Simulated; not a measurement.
# Cr2O8Al2, r2SCAN: a self-consistent calculation at fixed positions

Program: an electronic-structure code (development build), plane waves with its own PAW datasets. The cell is a known structure type with other elements put in, at an estimated volume. It was generated, and needn't be a real material.

## Input

Lengths are in Å, energies in eV and positions fractional. Keys for the starting density, mixing and convergence are left out.

```yaml
crystal:
  lattice:
    - [2.7923667, 4.11633346, 0.0]
    - [2.7923667, -4.11633346, 0.0]
    - [0.0, 0.0, -5.99496245]
  atoms:
    - { symbol: Cr, position: [0.0, 0.0, 0.0] }
    - { symbol: Cr, position: [0.0, 0.0, 0.5] }
    - { symbol: O, position: [0.241, 0.759, 0.974] }
    - { symbol: O, position: [0.759, 0.241, 0.474] }
    - { symbol: O, position: [0.759, 0.241, 0.026] }
    - { symbol: O, position: [0.241, 0.759, 0.526] }
    - { symbol: O, position: [0.726, 0.776, 0.75] }
    - { symbol: O, position: [0.274, 0.224, 0.25] }
    - { symbol: O, position: [0.776, 0.726, 0.25] }
    - { symbol: O, position: [0.224, 0.274, 0.75] }
    - { symbol: Al, position: [0.355, 0.645, 0.75] }
    - { symbol: Al, position: [0.645, 0.355, 0.25] }
kpoints:
  mp_grid: { grid: [4, 4, 3], shift: [0.5, 0.5, 0.5] }
magnetization:
  spin_polarized: false
scf:
  occupations: { method: fermi_dirac }
  lower_state_search: "off"
hamiltonian:
  pseudopotentials: { kind: paw }
  xc: r2scan
basis:
  ecutwfc: 500
```

## Result

- Free energy: -12395.1628 eV per cell, -1032.9302 eV per atom (its zero depends on the PAW datasets)
- Energy extrapolated to zero smearing: -12395.0507 eV per cell
- Valence electrons: 82
- k-points at the start of the run: 12
- Spin: not polarised

Electrons near each atom are the smooth valence density's integral over a sphere (radii in Å: Cr 1.40, O 0.95, Al 1.40). The spheres may overlap, only waves up to 11 Å⁻¹ are summed, and the values aren't ionic charges.

| Atom | Electrons |
|---|---|
| Cr 1 | 13.54 |
| Cr 2 | 13.54 |
| O 3 | 5.69 |
| O 4 | 5.69 |
| O 5 | 5.69 |
| O 6 | 5.69 |
| O 7 | 5.73 |
| O 8 | 5.73 |
| O 9 | 5.73 |
| O 10 | 5.73 |
| Al 11 | 5.54 |
| Al 12 | 5.54 |

Long-wave Fourier components of the smooth valence density, as its integral over the cell times exp(-iG·r), in electrons:

| h k l | d, Å | Re | Im |
|---|---|---|---|
| 0 1 0 | 4.622 | 22.2 | 0.00 |
| 1 0 0 | 4.622 | 22.2 | 0.00 |
| 1 -1 0 | 4.116 | 19.7 | 0.00 |
| 0 1 1 | 3.660 | -4.50 | 0.00 |
| 0 1 -1 | 3.660 | 4.50 | 0.00 |
| 1 0 1 | 3.660 | 4.50 | 0.00 |
| 1 0 -1 | 3.660 | -4.50 | 0.00 |
| 1 -1 1 | 3.393 | -6.78 | 0.00 |
| 1 -1 -1 | 3.393 | 6.78 | 0.00 |
| 0 0 2 | 2.998 | 16.2 | 0.00 |
| 1 1 0 | 2.792 | 17.9 | 0.00 |
| 0 1 2 | 2.515 | 17.1 | 0.00 |
| 0 1 -2 | 2.515 | 17.1 | 0.00 |
| 1 0 2 | 2.515 | 17.1 | 0.00 |

This state isn't known to be the ground state.
